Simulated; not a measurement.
# Fe2N4C2, revPBE: a self-consistent calculation at fixed positions

Program: an electronic-structure code (development build), plane waves with its own PAW datasets. The cell is strained, with displaced atoms. It was generated, and needn't be a real material.

## Input

Lengths are in Å, energies in eV and positions fractional. Keys for the starting density, mixing and convergence are left out.

```yaml
crystal:
  lattice:
    - [1.668351, 2.831946, -0.022555]
    - [-1.627841, 2.808557, -0.021928]
    - [-0.001804, -0.073858, 9.381112]
  atoms:
    - { symbol: Fe, position: [0.011867, 0.997933, 0.502155] }
    - { symbol: Fe, position: [0.001204, 0.000656, 0.999346] }
    - { symbol: "N", position: [0.665871, 0.659137, 0.380552] }
    - { symbol: "N", position: [0.330351, 0.329594, 0.877996] }
    - { symbol: "N", position: [0.670254, 0.667616, 0.120704] }
    - { symbol: "N", position: [0.328091, 0.333552, 0.62041] }
    - { symbol: C, position: [0.667196, 0.667424, 0.251589] }
    - { symbol: C, position: [0.331556, 0.330386, 0.748527] }
kpoints:
  mp_grid: { grid: [6, 6, 2], shift: [0.0, 0.5, 0.0] }
magnetization:
  spin_polarized: false
scf:
  occupations: { method: fermi_dirac }
  lower_state_search: "off"
hamiltonian:
  pseudopotentials: { kind: paw }
  xc: revpbe
basis:
  ecutwfc: 420
```

## Result

- Free energy: -11008.0604 eV per cell, -1376.0075 eV per atom (its zero depends on the PAW datasets)
- Energy extrapolated to zero smearing: -11007.9037 eV per cell
- Valence electrons: 60
- k-points at the start of the run: 36
- Spin: not polarised

Electrons near each atom are the smooth valence density's integral over a sphere (radii in Å: Fe 1.40, N 1.02, C 1.06). The spheres may overlap, only waves up to 11 Å⁻¹ are summed, and the values aren't ionic charges.

| Atom | Electrons |
|---|---|
| Fe 1 | 15.47 |
| Fe 2 | 15.43 |
| N 3 | 5.35 |
| N 4 | 5.34 |
| N 5 | 5.31 |
| N 6 | 5.38 |
| C 7 | 5.31 |
| C 8 | 5.39 |

Long-wave Fourier components of the smooth valence density, as the integral over the cell of the density times exp(-iG·r), in electrons:

| h k l | d, Å | Re | Im |
|---|---|---|---|
| 0 0 1 | 9.380 | -0.13 | 0.32 |
| 0 0 2 | 4.690 | 22.3 | -0.25 |
| 0 0 3 | 3.127 | -0.01 | 0.52 |
| 1 0 0 | 2.864 | 13.8 | -0.99 |
| 0 1 0 | 2.828 | 13.5 | -0.03 |
| 1 1 0 | 2.820 | 13.3 | -0.98 |
| 1 0 -1 | 2.745 | -10.9 | 0.53 |
| 1 0 1 | 2.732 | 11.0 | 1.03 |
| 0 1 -1 | 2.713 | -10.6 | -0.46 |
| 1 1 -1 | 2.712 | 10.5 | 0.67 |
| 0 1 1 | 2.702 | 10.9 | 0.16 |
| 1 1 1 | 2.689 | -10.6 | 0.56 |
| 1 0 -2 | 2.453 | 21.4 | -0.46 |
| 1 0 2 | 2.435 | 21.2 | -1.04 |

This state isn't known to be the ground state. Spin polarisation was switched off, and a magnetic state may lie much lower.
